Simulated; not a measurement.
# Cs4Si2As4, PBEsol: a self-consistent calculation at fixed positions

Program: an electronic-structure code (development build), plane waves with its own PAW datasets. The cell is a known structure type with other elements put in, then strained and with its atoms displaced. It was generated, and needn't be a real material.

## Input

Lengths are in Å, energies in eV and positions fractional. Keys for the starting density, mixing and convergence are left out.

```yaml
crystal:
  lattice:
    - [-0.180561, 0.133214, 6.396366]
    - [7.174049, -3.802872, 2.912125]
    - [7.365819, 3.824093, -3.323808]
  atoms:
    - { symbol: Cs, position: [0.344059, 0.018456, 0.689575] }
    - { symbol: Cs, position: [0.655378, 0.992765, 0.304442] }
    - { symbol: Cs, position: [0.1586, 0.687594, 0.008427] }
    - { symbol: Cs, position: [0.830528, 0.306779, 0.986072] }
    - { symbol: Si, position: [0.259273, 0.496497, 0.513987] }
    - { symbol: Si, position: [0.748357, 0.503432, 0.504016] }
    - { symbol: As, position: [0.338756, 0.742344, 0.42436] }
    - { symbol: As, position: [0.65984, 0.263329, 0.56979] }
    - { symbol: As, position: [0.123285, 0.451386, 0.722945] }
    - { symbol: As, position: [0.83903, 0.571801, 0.253147] }
kpoints:
  mp_grid: { grid: [4, 3, 3], shift: [0.0, 0.5, 0.5] }
magnetization:
  spin_polarized: false
scf:
  occupations: { method: methfessel_paxton, width: 0.1947 }
  lower_state_search: "off"
hamiltonian:
  pseudopotentials: { kind: paw }
  xc: pbesol
basis:
  ecutwfc: 420
```

## Result

- Free energy: -42842.4887 eV per cell, -4284.2489 eV per atom (its zero depends on the PAW datasets)
- Energy extrapolated to zero smearing: -42842.4887 eV per cell
- Valence electrons: 104
- k-points at the start of the run: 19
- Spin: not polarised

Electrons near each atom are the smooth valence density's integral over a sphere (radii in Å: Cs 1.40, Si 1.40, As 1.40). The spheres may overlap, only waves up to 11 Å⁻¹ are summed, and the values aren't ionic charges.

| Atom | Electrons |
|---|---|
| Cs 1 | 6.68 |
| Cs 2 | 6.68 |
| Cs 3 | 6.68 |
| Cs 4 | 6.68 |
| Si 5 | 3.56 |
| Si 6 | 3.72 |
| As 7 | 14.22 |
| As 8 | 14.22 |
| As 9 | 14.33 |
| As 10 | 14.09 |

Long-wave Fourier components of the smooth valence density, as its integral over the cell times exp(-iG·r), in electrons:

| h k l | d, Å | Re | Im |
|---|---|---|---|
| 0 1 1 | 7.261 | 24.9 | -0.36 |
| 0 0 1 | 6.854 | -24.7 | -0.18 |
| 0 1 0 | 6.828 | -24.9 | 1.34 |
| 1 0 -1 | 5.971 | 0.42 | -1.02 |
| 1 1 0 | 5.726 | 0.15 | -0.72 |
| 1 0 0 | 5.033 | 1.63 | 2.06 |
| 1 1 -1 | 4.831 | 0.42 | 0.55 |
| 1 -1 -1 | 4.219 | 19.1 | 2.70 |
| 0 1 2 | 4.115 | -13.3 | 1.51 |
| 1 0 -2 | 4.110 | -19.9 | 0.77 |
| 0 2 1 | 4.098 | -11.0 | 0.86 |
| 1 1 1 | 4.058 | -18.5 | -0.97 |
| 1 -1 -2 | 3.967 | 1.84 | 0.23 |
| 1 2 0 | 3.940 | 18.3 | -1.14 |

This state isn't known to be the ground state.
